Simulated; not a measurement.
# Ru2Sn8Mg2, r2SCAN with spin-orbit coupling: a self-consistent calculation at fixed positions

Program: an electronic-structure code (development build), plane waves with its own PAW datasets. The cell is strained, with displaced atoms. It was generated, and needn't be a real material.

## Input

Lengths are in Å, energies in eV and positions fractional. Keys for the starting density, mixing and convergence are left out.

```yaml
crystal:
  lattice:
    - [0.017153, 6.770604, -0.084108]
    - [6.725602, 0.017153, -0.069353]
    - [3.428843, 3.46357, -5.648834]
  atoms:
    - { symbol: Ru, position: [0.244955, 0.269253, 0.480823] }
    - { symbol: Ru, position: [0.764629, 0.771116, 0.503] }
    - { symbol: Sn, position: [0.713331, 0.505837, 0.287026] }
    - { symbol: Sn, position: [0.527145, 0.009233, 0.2748] }
    - { symbol: Sn, position: [0.009411, 0.173321, 0.29862] }
    - { symbol: Sn, position: [0.185467, 0.691073, 0.301447] }
    - { symbol: Sn, position: [0.818647, 0.305787, 0.71011] }
    - { symbol: Sn, position: [0.99746, 0.804909, 0.71118] }
    - { symbol: Sn, position: [0.480321, 0.002451, 0.733066] }
    - { symbol: Sn, position: [0.280969, 0.475218, 0.731302] }
    - { symbol: Mg, position: [0.011027, 0.001821, 0.002272] }
    - { symbol: Mg, position: [0.480697, 0.505169, 0.994234] }
kpoints:
  mp_grid: { grid: [3, 3, 3], shift: [0.5, 0.5, 0.0] }
magnetization:
  noncollinear: true
  spin_orbit: true
scf:
  occupations: { method: cold, width: 0.01 }
hamiltonian:
  pseudopotentials: { kind: paw_fr }
  xc: r2scan
basis:
  ecutwfc: 500
```

## Result

- Free energy: -63849.5428 eV per cell, -5320.7952 eV per atom (its zero depends on the PAW datasets)
- Energy extrapolated to zero smearing: -63849.5428 eV per cell
- Valence electrons: 164
- k-points at the start of the run: 14
- Spin: spinor wavefunctions, with every site's spin moment under 0.01 μB

Electrons near each atom are the smooth valence density's integral over a sphere (radii in Å: Ru 1.40, Sn 1.40, Mg 1.40). The spheres may overlap, only waves up to 11 Å⁻¹ are summed, and the values aren't ionic charges.

| Atom | Electrons |
|---|---|
| Ru 1 | 15.26 |
| Ru 2 | 15.30 |
| Sn 3 | 12.26 |
| Sn 4 | 12.26 |
| Sn 5 | 12.46 |
| Sn 6 | 12.42 |
| Sn 7 | 12.39 |
| Sn 8 | 12.35 |
| Sn 9 | 12.29 |
| Sn 10 | 12.31 |
| Mg 11 | 9.08 |
| Mg 12 | 9.03 |

Long-wave Fourier components of the smooth valence density, as its integral over the cell times exp(-iG·r), in electrons:

| h k l | d, Å | Re | Im |
|---|---|---|---|
| 1 0 1 | 5.850 | -4.16 | -1.92 |
| 0 1 1 | 5.810 | 0.81 | -1.37 |
| 1 0 0 | 5.722 | 6.58 | -1.90 |
| 0 1 0 | 5.705 | 1.43 | -1.51 |
| 0 0 1 | 5.570 | -29.9 | -0.48 |
| 1 1 1 | 4.782 | 15.4 | -4.23 |
| 1 -1 0 | 4.759 | 15.1 | 2.40 |
| 1 1 2 | 3.687 | -0.80 | 0.94 |
| 1 -1 1 | 3.624 | -2.54 | -2.61 |
| 1 -1 -1 | 3.613 | -2.72 | 0.95 |
| 1 1 0 | 3.572 | -2.95 | 5.12 |
| 2 0 1 | 3.385 | 8.46 | 2.37 |
| 0 2 1 | 3.362 | 9.59 | -5.80 |
| 1 0 2 | 3.290 | 6.15 | -1.77 |

This state isn't known to be the ground state.
